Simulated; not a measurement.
# Ba2MgNdO6, revPBE: a self-consistent calculation at fixed positions

Program: an electronic-structure code (development build), plane waves with its own PAW datasets. The cell is a known structure type with other elements put in, then strained and with its atoms displaced. It was generated, and needn't be a real material.

## Input

Lengths are in Å, energies in eV and positions fractional. Keys for the starting density, mixing and convergence are left out.

```yaml
crystal:
  lattice:
    - [-0.020959, 4.262124, 4.309544]
    - [4.271682, -0.007732, 4.296316]
    - [4.262513, 4.239728, 0.001437]
  atoms:
    - { symbol: Ba, position: [0.281205, 0.263464, 0.258461] }
    - { symbol: Ba, position: [0.745711, 0.744404, 0.75869] }
    - { symbol: Mg, position: [0.033249, 0.988799, 0.969574] }
    - { symbol: Nd, position: [0.481582, 0.481086, 0.517658] }
    - { symbol: O, position: [0.765798, 0.290186, 0.155746] }
    - { symbol: O, position: [0.24486, 0.751845, 0.23274] }
    - { symbol: O, position: [0.268641, 0.732464, 0.740438] }
    - { symbol: O, position: [0.730817, 0.277172, 0.740999] }
    - { symbol: O, position: [0.230096, 0.25472, 0.761369] }
    - { symbol: O, position: [0.785893, 0.72463, 0.207782] }
kpoints:
  mp_grid: { grid: [4, 4, 4], shift: [0.5, 0.0, 0.0] }
magnetization:
  spin_polarized: false
scf:
  occupations: { method: cold, width: 0.2743 }
  lower_state_search: "off"
hamiltonian:
  pseudopotentials: { kind: paw }
  xc: revpbe
basis:
  ecutwfc: 420
```

## Result

- Free energy: -24597.4083 eV per cell, -2459.7408 eV per atom (its zero depends on the PAW datasets)
- Energy extrapolated to zero smearing: -24597.4308 eV per cell
- Valence electrons: 80
- k-points at the start of the run: 32
- Spin: not polarised

Electrons near each atom are the smooth valence density's integral over a sphere (radii in Å: Ba 1.40, Mg 1.40, Nd 1.40, O 0.95). The spheres may overlap, only waves up to 11 Å⁻¹ are summed, and the values aren't ionic charges.

| Atom | Electrons |
|---|---|
| Ba 1 | 7.37 |
| Ba 2 | 7.38 |
| Mg 3 | 9.54 |
| Nd 4 | 12.17 |
| O 5 | 5.55 |
| O 6 | 5.60 |
| O 7 | 5.66 |
| O 8 | 5.62 |
| O 9 | 5.67 |
| O 10 | 5.53 |

Long-wave Fourier components of the smooth valence density, as its integral over the cell times exp(-iG·r), in electrons:

| h k l | d, Å | Re | Im |
|---|---|---|---|
| 1 0 0 | 4.962 | -1.89 | -2.88 |
| 0 1 0 | 4.941 | -6.36 | -0.36 |
| 1 1 1 | 4.929 | 1.25 | -1.13 |
| 0 0 1 | 4.927 | 3.17 | 3.72 |
| 1 1 0 | 4.302 | 16.3 | 0.05 |
| 0 1 1 | 4.277 | 16.3 | 1.92 |
| 1 0 1 | 4.255 | 16.4 | 2.46 |
| 1 0 -1 | 3.038 | 12.5 | 3.46 |
| 2 1 1 | 3.030 | 10.9 | -2.74 |
| 1 2 1 | 3.029 | 11.3 | -1.29 |
| 1 -1 0 | 3.027 | 11.3 | -4.60 |
| 0 1 -1 | 3.020 | 9.96 | -0.46 |
| 1 1 2 | 3.006 | 12.1 | -3.11 |
| 2 1 0 | 2.596 | 1.79 | -4.65 |

This state isn't known to be the ground state.
